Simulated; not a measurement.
# Cs4Si2As4, PBE: a self-consistent calculation at fixed positions

Program: an electronic-structure code (development build), plane waves with its own PAW datasets. The cell is disordered. It was generated, and needn't be a real material.

## Input

Lengths are in Å, energies in eV and positions fractional. Keys for the starting density, mixing and convergence are left out.

```yaml
crystal:
  lattice:
    - [6.335414, -0.347659, -0.419483]
    - [1.261048, 8.04593, -0.176634]
    - [-0.494218, -0.380792, 7.188828]
  atoms:
    - { symbol: Cs, position: [0.625737, 0.178379, 0.335446] }
    - { symbol: Cs, position: [0.248975, 0.428639, 0.708835] }
    - { symbol: Cs, position: [0.67595, 0.61697, 0.12908] }
    - { symbol: Cs, position: [0.17098, 0.869684, 0.358075] }
    - { symbol: Si, position: [0.108362, 0.241892, 0.076586] }
    - { symbol: Si, position: [0.644013, 0.12456, 0.864814] }
    - { symbol: As, position: [0.514403, 0.793752, 0.732633] }
    - { symbol: As, position: [0.723383, 0.523795, 0.609267] }
    - { symbol: As, position: [0.235834, 0.036338, 0.816052] }
    - { symbol: As, position: [0.894418, 0.880996, 0.727039] }
kpoints:
  mp_grid: { grid: [3, 3, 3], shift: [0.0, 0.0, 0.5] }
magnetization:
  spin_polarized: false
scf:
  occupations: { method: fermi_dirac }
  lower_state_search: "off"
hamiltonian:
  pseudopotentials: { kind: paw }
  xc: pbe
basis:
  ecutwfc: 420
```

## Result

- Free energy: -43377.0901 eV per cell, -4337.7090 eV per atom (its zero depends on the PAW datasets)
- Energy extrapolated to zero smearing: -43376.9556 eV per cell
- Valence electrons: 104
- k-points at the start of the run: 14
- Spin: not polarised

Electrons near each atom are the smooth valence density's integral over a sphere (radii in Å: Cs 1.40, Si 1.40, As 1.40). The spheres may overlap, only waves up to 11 Å⁻¹ are summed, and the values aren't ionic charges.

| Atom | Electrons |
|---|---|
| Cs 1 | 6.70 |
| Cs 2 | 6.72 |
| Cs 3 | 6.70 |
| Cs 4 | 6.71 |
| Si 5 | 2.88 |
| Si 6 | 2.87 |
| As 7 | 14.00 |
| As 8 | 13.86 |
| As 9 | 13.98 |
| As 10 | 13.92 |

Long-wave Fourier components of the smooth valence density, as its integral over the cell times exp(-iG·r), in electrons:

| h k l | d, Å | Re | Im |
|---|---|---|---|
| 0 1 0 | 8.083 | 12.5 | 16.6 |
| 0 0 1 | 7.135 | -8.74 | 40.1 |
| 1 0 0 | 6.277 | -7.82 | 8.14 |
| 0 1 -1 | 5.551 | 24.7 | -15.8 |
| 1 1 0 | 5.194 | -1.79 | -21.0 |
| 0 1 1 | 5.168 | -6.21 | 4.56 |
| 1 0 -1 | 5.031 | 0.07 | -8.39 |
| 1 -1 0 | 4.751 | 17.9 | -14.6 |
| 1 1 -1 | 4.532 | -17.0 | 7.29 |
| 1 0 1 | 4.448 | 2.34 | -12.0 |
| 1 -1 -1 | 4.051 | 5.62 | -11.0 |
| 0 2 0 | 4.041 | 11.0 | 7.17 |
| 1 1 1 | 3.931 | 5.50 | -10.5 |
| 1 -1 1 | 3.864 | 0.12 | 22.0 |

This state isn't known to be the ground state.
